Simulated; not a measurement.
# Tl, PBE: a self-consistent calculation at fixed positions

Program: an electronic-structure code (development build), plane waves with its own PAW datasets. The system is an isolated atom, molecule or cluster in a periodic box.

## Input

Lengths are in Å, energies in eV and positions fractional. Keys for the starting density, mixing and convergence are left out.

```yaml
crystal:
  lattice:
    - [7.767082, 0.0, 0.0]
    - [0.0, 6.214562, 0.0]
    - [0.0, 0.0, 8.915573]
  atoms:
    - { symbol: Tl, position: [0.606823, 0.535386, 0.148786] }
kpoints:
  mp_grid: { grid: [1, 1, 1], shift: [0.0, 0.0, 0.0] }
magnetization:
  spin_polarized: false
scf:
  occupations: { method: fermi_dirac }
  lower_state_search: "off"
hamiltonian:
  pseudopotentials: { kind: paw }
  xc: pbe
basis:
  ecutwfc: 420
```

## Result

- Free energy: -11442.1769 eV per cell, -11442.1769 eV per atom (its zero depends on the PAW datasets)
- Energy extrapolated to zero smearing: -11442.0623 eV per cell
- Valence electrons: 13
- k-points at the start of the run: 1
- Spin: not polarised

Electrons near each atom are the smooth valence density's integral over a sphere (radii in Å: Tl 1.40). The spheres may overlap, only waves up to 11 Å⁻¹ are summed, and the values aren't ionic charges.

| Atom | Electrons |
|---|---|
| Tl 1 | 11.13 |

Long-wave Fourier components of the smooth valence density, as its integral over the cell times exp(-iG·r), in electrons:

| h k l | d, Å | Re | Im |
|---|---|---|---|
| 0 0 1 | 8.916 | 7.01 | -9.49 |
| 1 0 0 | 7.767 | -9.05 | 7.19 |
| 0 1 0 | 6.215 | -10.8 | 2.43 |
| 1 0 1 | 5.856 | 0.37 | 10.6 |
| 1 0 -1 | 5.856 | -10.2 | -2.77 |
| 0 1 1 | 5.098 | -4.08 | 9.30 |
| 0 1 -1 | 5.098 | -7.69 | -6.64 |
| 1 1 0 | 4.853 | 6.24 | -7.76 |
| 1 -1 0 | 4.853 | 8.97 | -4.32 |
| 0 0 2 | 4.458 | -2.73 | -8.84 |
| 1 1 1 | 4.262 | -2.35 | -8.93 |
| 1 1 -1 | 4.262 | 9.23 | 0.38 |
| 1 -1 1 | 4.262 | 1.72 | -9.08 |
| 1 -1 -1 | 4.262 | 8.17 | 4.31 |

This state isn't known to be the ground state.
